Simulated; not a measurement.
# Sb4LiFe6, r2SCAN: a self-consistent calculation at fixed positions

Program: an electronic-structure code (development build), plane waves with its own PAW datasets. The cell is disordered. It was generated, and needn't be a real material.

## Input

Lengths are in Å, energies in eV and positions fractional. Keys for the starting density, mixing and convergence are left out.

```yaml
crystal:
  lattice:
    - [5.785639, -0.176576, -0.050424]
    - [-0.525361, 6.481447, 0.276819]
    - [-0.698682, -0.183678, 5.384677]
  atoms:
    - { symbol: Sb, position: [0.945979, 0.629666, 0.652713] }
    - { symbol: Sb, position: [0.626317, 0.024789, 0.441521] }
    - { symbol: Li, position: [0.069429, 0.209506, 0.713761] }
    - { symbol: Fe, position: [0.831159, 0.975647, 0.008493] }
    - { symbol: Fe, position: [0.662938, 0.309102, 0.802524] }
    - { symbol: Fe, position: [0.157248, 0.932124, 0.39047] }
    - { symbol: Fe, position: [0.763402, 0.59234, 0.171785] }
    - { symbol: Fe, position: [0.408331, 0.615519, 0.464835] }
    - { symbol: Fe, position: [0.336989, 0.524337, 0.92741] }
    - { symbol: Sb, position: [0.07713, 0.316312, 0.241149] }
    - { symbol: Sb, position: [0.366091, 0.935253, 0.864491] }
kpoints:
  mp_grid: { grid: [3, 3, 4], shift: [0.0, 0.0, 0.5] }
magnetization:
  spin_polarized: false
scf:
  occupations: { method: fermi_dirac }
  lower_state_search: "off"
hamiltonian:
  pseudopotentials: { kind: paw }
  xc: r2scan
basis:
  ecutwfc: 500
```

## Result

- Free energy: -53104.4471 eV per cell, -4827.6770 eV per atom (its zero depends on the PAW datasets)
- Energy extrapolated to zero smearing: -53104.0725 eV per cell
- Valence electrons: 159
- k-points at the start of the run: 18
- Spin: not polarised

Electrons near each atom are the smooth valence density's integral over a sphere (radii in Å: Sb 1.40, Li 1.40, Fe 1.40). The spheres may overlap, only waves up to 11 Å⁻¹ are summed, and the values aren't ionic charges.

| Atom | Electrons |
|---|---|
| Sb 1 | 13.13 |
| Sb 2 | 13.08 |
| Li 3 | 3.05 |
| Fe 4 | 15.49 |
| Fe 5 | 15.44 |
| Fe 6 | 15.57 |
| Fe 7 | 15.38 |
| Fe 8 | 15.33 |
| Fe 9 | 15.52 |
| Sb 10 | 13.18 |
| Sb 11 | 13.14 |

Long-wave Fourier components of the smooth valence density, as its integral over the cell times exp(-iG·r), in electrons:

| h k l | d, Å | Re | Im |
|---|---|---|---|
| 0 1 0 | 6.468 | -4.00 | 12.9 |
| 1 0 0 | 5.700 | -2.85 | 3.87 |
| 0 0 1 | 5.382 | 3.13 | -0.73 |
| 1 -1 0 | 4.530 | -4.51 | 4.93 |
| 1 0 -1 | 4.207 | 0.52 | 27.2 |
| 0 1 1 | 4.145 | -0.35 | -14.0 |
| 0 1 -1 | 4.130 | -8.99 | -5.51 |
| 1 1 0 | 4.061 | 13.7 | -0.07 |
| 1 0 1 | 3.674 | 0.00 | -2.54 |
| 1 -1 -1 | 3.670 | -0.24 | 26.5 |
| 1 1 -1 | 3.398 | 16.3 | -5.07 |
| 1 -1 1 | 3.292 | 21.2 | -11.9 |
| 0 2 0 | 3.234 | 34.8 | -5.14 |
| 1 1 1 | 3.105 | -16.1 | 18.4 |

This state isn't known to be the ground state.
